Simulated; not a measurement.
# Sr3P2O8, r2SCAN: a self-consistent calculation at fixed positions

Program: an electronic-structure code (development build), plane waves with its own PAW datasets. The cell is a slab in vacuum. It was generated, and needn't be a real material.

## Input

Lengths are in Å, energies in eV and positions fractional. Keys for the starting density, mixing and convergence are left out.

```yaml
crystal:
  lattice:
    - [5.290662, 0.0, 0.0]
    - [-2.647291, 6.675128, 0.0]
    - [0.0, 0.0, 20.73226275]
  atoms:
    - { symbol: Sr, position: [0.019056, 0.985586, 0.40998902] }
    - { symbol: Sr, position: [0.182901, 0.234536, 0.59001098] }
    - { symbol: Sr, position: [0.338956, 0.561015, 0.4624326] }
    - { symbol: P, position: [0.890787, 0.665226, 0.53525659] }
    - { symbol: P, position: [0.627741, 0.139528, 0.49968649] }
    - { symbol: O, position: [0.004357, 0.917733, 0.56028312] }
    - { symbol: O, position: [0.484255, 0.913932, 0.4782577] }
    - { symbol: O, position: [0.586523, 0.56364, 0.56867193] }
    - { symbol: O, position: [0.066642, 0.566812, 0.56645197] }
    - { symbol: O, position: [0.881521, 0.658602, 0.46870011] }
    - { symbol: O, position: [0.897522, 0.218925, 0.47846058] }
    - { symbol: O, position: [0.634398, 0.162721, 0.58120694] }
    - { symbol: O, position: [0.445309, 0.237014, 0.47841934] }
kpoints:
  mp_grid: { grid: [4, 3, 1], shift: [0.0, 0.0, 0.0] }
magnetization:
  spin_polarized: false
scf:
  occupations: { method: fermi_dirac }
  lower_state_search: "off"
hamiltonian:
  pseudopotentials: { kind: paw }
  xc: r2scan
efield:
  axis: 3
  dipole_correction: true
basis:
  ecutwfc: 500
```

## Result

- Free energy: -16742.5597 eV per cell, -1287.8892 eV per atom (its zero depends on the PAW datasets)
- Energy extrapolated to zero smearing: -16742.4750 eV per cell
- Valence electrons: 88
- k-points at the start of the run: 7
- Spin: not polarised

Electrons near each atom are the smooth valence density's integral over a sphere (radii in Å: Sr 1.40, P 1.39, O 0.95). The spheres may overlap, only waves up to 11 Å⁻¹ are summed, and the values aren't ionic charges.

| Atom | Electrons |
|---|---|
| Sr 1 | 7.96 |
| Sr 2 | 8.07 |
| Sr 3 | 8.06 |
| P 4 | 9.49 |
| P 5 | 10.23 |
| O 6 | 5.70 |
| O 7 | 5.86 |
| O 8 | 5.75 |
| O 9 | 5.91 |
| O 10 | 6.12 |
| O 11 | 6.10 |
| O 12 | 5.70 |
| O 13 | 6.03 |

Long-wave Fourier components of the smooth valence density, as its integral over the cell times exp(-iG·r), in electrons:

| h k l | d, Å | Re | Im |
|---|---|---|---|
| 0 0 1 | 20.732 | -81.0 | 5.45 |
| 0 0 2 | 10.366 | 62.5 | -9.19 |
| 0 0 3 | 6.911 | -38.4 | 9.50 |
| 0 1 0 | 6.675 | 2.65 | -4.83 |
| 0 1 1 | 6.354 | 1.94 | 0.14 |
| 0 1 -1 | 6.354 | -5.44 | 7.66 |
| 0 1 2 | 5.612 | -6.06 | 4.48 |
| 0 1 -2 | 5.612 | 5.20 | -7.63 |
| 0 0 4 | 5.183 | 15.1 | -5.70 |
| 1 -1 0 | 4.919 | 6.05 | -3.72 |
| 1 0 0 | 4.918 | 6.02 | 0.39 |
| 0 1 3 | 4.801 | 7.55 | -7.17 |
| 0 1 -3 | 4.801 | -2.31 | 5.15 |
| 1 -1 1 | 4.786 | -2.95 | 2.91 |

This state isn't known to be the ground state.
